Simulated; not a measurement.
# Cs2F6Sn, PBE: a self-consistent calculation at fixed positions

Program: an electronic-structure code (development build), plane waves with its own PAW datasets. The cell is a known structure type with other elements put in, at an estimated volume. It was generated, and needn't be a real material.

## Input

Lengths are in Å, energies in eV and positions fractional. Keys for the starting density, mixing and convergence are left out.

```yaml
crystal:
  lattice:
    - [6.037356, 0.0, 0.0]
    - [-3.018678, 5.228506, 0.0]
    - [0.0, 0.0, 4.968889]
  atoms:
    - { symbol: Cs, position: [0.3333, 0.6667, 0.695] }
    - { symbol: Cs, position: [0.6667, 0.3333, 0.305] }
    - { symbol: F, position: [0.144, 0.856, 0.213] }
    - { symbol: F, position: [0.144, 0.288, 0.213] }
    - { symbol: F, position: [0.712, 0.856, 0.213] }
    - { symbol: F, position: [0.856, 0.144, 0.787] }
    - { symbol: F, position: [0.288, 0.144, 0.787] }
    - { symbol: F, position: [0.856, 0.712, 0.787] }
    - { symbol: Sn, position: [0.0, 0.0, 0.0] }
kpoints:
  mp_grid: { grid: [4, 4, 4], shift: [0.0, 0.0, 0.0] }
magnetization:
  spin_polarized: false
scf:
  occupations: { method: fermi_dirac, width: 0.0557 }
  lower_state_search: "off"
hamiltonian:
  pseudopotentials: { kind: paw }
  xc: pbe
basis:
  ecutwfc: 420
```

## Result

- Free energy: -22221.8132 eV per cell, -2469.0904 eV per atom (its zero depends on the PAW datasets)
- Energy extrapolated to zero smearing: -22221.8132 eV per cell
- Valence electrons: 74
- k-points at the start of the run: 24
- Spin: not polarised

Electrons near each atom are the smooth valence density's integral over a sphere (radii in Å: Cs 1.40, F 0.96, Sn 1.40). The spheres may overlap, only waves up to 11 Å⁻¹ are summed, and the values aren't ionic charges.

| Atom | Electrons |
|---|---|
| Cs 1 | 6.71 |
| Cs 2 | 6.71 |
| F 3 | 6.81 |
| F 4 | 6.81 |
| F 5 | 6.81 |
| F 6 | 6.81 |
| F 7 | 6.81 |
| F 8 | 6.81 |
| Sn 9 | 14.41 |

Long-wave Fourier components of the smooth valence density, as its integral over the cell times exp(-iG·r), in electrons:

| h k l | d, Å | Re | Im |
|---|---|---|---|
| 1 0 0 | 5.229 | 18.1 | 0.00 |
| 0 1 0 | 5.229 | 18.1 | 0.00 |
| 1 -1 0 | 5.229 | 18.1 | 0.00 |
| 0 0 1 | 4.969 | 15.9 | 0.00 |
| 1 0 1 | 3.602 | 12.9 | 0.00 |
| 1 0 -1 | 3.602 | 13.6 | 0.00 |
| 0 1 1 | 3.602 | 13.6 | 0.00 |
| 0 1 -1 | 3.602 | 12.9 | 0.00 |
| 1 -1 1 | 3.602 | 13.6 | 0.00 |
| 1 -1 -1 | 3.602 | 12.9 | 0.00 |
| 1 1 0 | 3.019 | 5.07 | 0.00 |
| 1 -2 0 | 3.019 | 5.07 | 0.00 |
| 2 -1 0 | 3.019 | 5.07 | 0.00 |
| 2 0 0 | 2.614 | -8.82 | 0.00 |

This state isn't known to be the ground state.
